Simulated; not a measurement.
# OsZnBa2O6, PBE +U: a self-consistent calculation at fixed positions

Program: an electronic-structure code (development build), plane waves with its own PAW datasets. The cell is a known structure type with other elements put in, at an estimated volume. It was generated, and needn't be a real material.

## Input

Lengths are in Å, energies in eV and positions fractional. Keys for the starting density, mixing and convergence are left out.

```yaml
crystal:
  lattice:
    - [0.0, 4.00427169, 4.00427169]
    - [4.00427169, 0.0, 4.00427169]
    - [4.00427169, 4.00427169, 0.0]
  atoms:
    - { symbol: Os, position: [0.0, 0.0, 0.0], spin: 2.0 }
    - { symbol: Zn, position: [0.5, 0.5, 0.5] }
    - { symbol: Ba, position: [0.25, 0.25, 0.25] }
    - { symbol: Ba, position: [0.75, 0.75, 0.75] }
    - { symbol: O, position: [0.764717302, 0.235282698, 0.235282698] }
    - { symbol: O, position: [0.235282698, 0.764717302, 0.764717302] }
    - { symbol: O, position: [0.235282698, 0.764717302, 0.235282698] }
    - { symbol: O, position: [0.764717302, 0.235282698, 0.764717302] }
    - { symbol: O, position: [0.235282698, 0.235282698, 0.764717302] }
    - { symbol: O, position: [0.764717302, 0.764717302, 0.235282698] }
kpoints:
  mp_grid: { grid: [4, 4, 4], shift: [0.0, 0.0, 0.0] }
magnetization:
  spin_polarized: true
scf:
  occupations: { method: fermi_dirac }
hamiltonian:
  pseudopotentials: { kind: paw }
  xc: pbe
  hubbard:
    projectors: all-electron-ortho-atomic
    sites: [{ species: Os, l: d, u_eff: 3.35 }]
basis:
  ecutwfc: 420
```

## Result

- Free energy: -30007.6638 eV per cell, -3000.7664 eV per atom (its zero depends on the PAW datasets)
- Energy extrapolated to zero smearing: -30007.6010 eV per cell
- Valence electrons: 84
- k-points at the start of the run: 8
- Spin: collinear
- Total spin moment of the cell: about 2.0 μB

Electrons near each atom are the smooth valence density's integral over a sphere (radii in Å: Os 1.40, Zn 1.40, Ba 1.40, O 0.95). The spheres may overlap, only waves up to 11 Å⁻¹ are summed, and the values aren't ionic charges. The spin moments are the program's own, from other spheres that don't overlap.

| Atom | Electrons | Spin moment, μB |
|---|---|---|
| Os 1 | 16.20 | 0.89 |
| Zn 2 | 11.45 | 0.01 |
| Ba 3 | 7.41 | 0.01 |
| Ba 4 | 7.41 | 0.01 |
| O 5 | 5.76 | 0.06 |
| O 6 | 5.76 | 0.06 |
| O 7 | 5.76 | 0.06 |
| O 8 | 5.76 | 0.06 |
| O 9 | 5.76 | 0.06 |
| O 10 | 5.76 | 0.06 |

Eigenvalues of the Hubbard occupation matrices (spin up; spin down):

- Os 1 5d: 0.47 0.47 0.86 0.86 0.86; 0.43 0.43 0.43 0.45 0.45

Long-wave Fourier components of the smooth valence density, as its integral over the cell times exp(-iG·r), in electrons:

| h k l | d, Å | Re | Im |
|---|---|---|---|
| 0 0 1 | 4.624 | 5.03 | 0.00 |
| 0 1 0 | 4.624 | 5.03 | 0.00 |
| 1 0 0 | 4.624 | 5.03 | 0.00 |
| 1 1 1 | 4.624 | 5.03 | 0.00 |
| 0 1 1 | 4.004 | 20.6 | 0.00 |
| 1 0 1 | 4.004 | 20.6 | 0.00 |
| 1 1 0 | 4.004 | 20.6 | 0.00 |
| 0 1 -1 | 2.831 | 14.2 | 0.00 |
| 1 0 -1 | 2.831 | 14.2 | 0.00 |
| 1 1 2 | 2.831 | 14.2 | 0.00 |
| 1 2 1 | 2.831 | 14.2 | 0.00 |
| 1 -1 0 | 2.831 | 14.2 | 0.00 |
| 2 1 1 | 2.831 | 14.2 | 0.00 |
| 1 1 -1 | 2.415 | -1.22 | 0.00 |

This state isn't known to be the ground state.
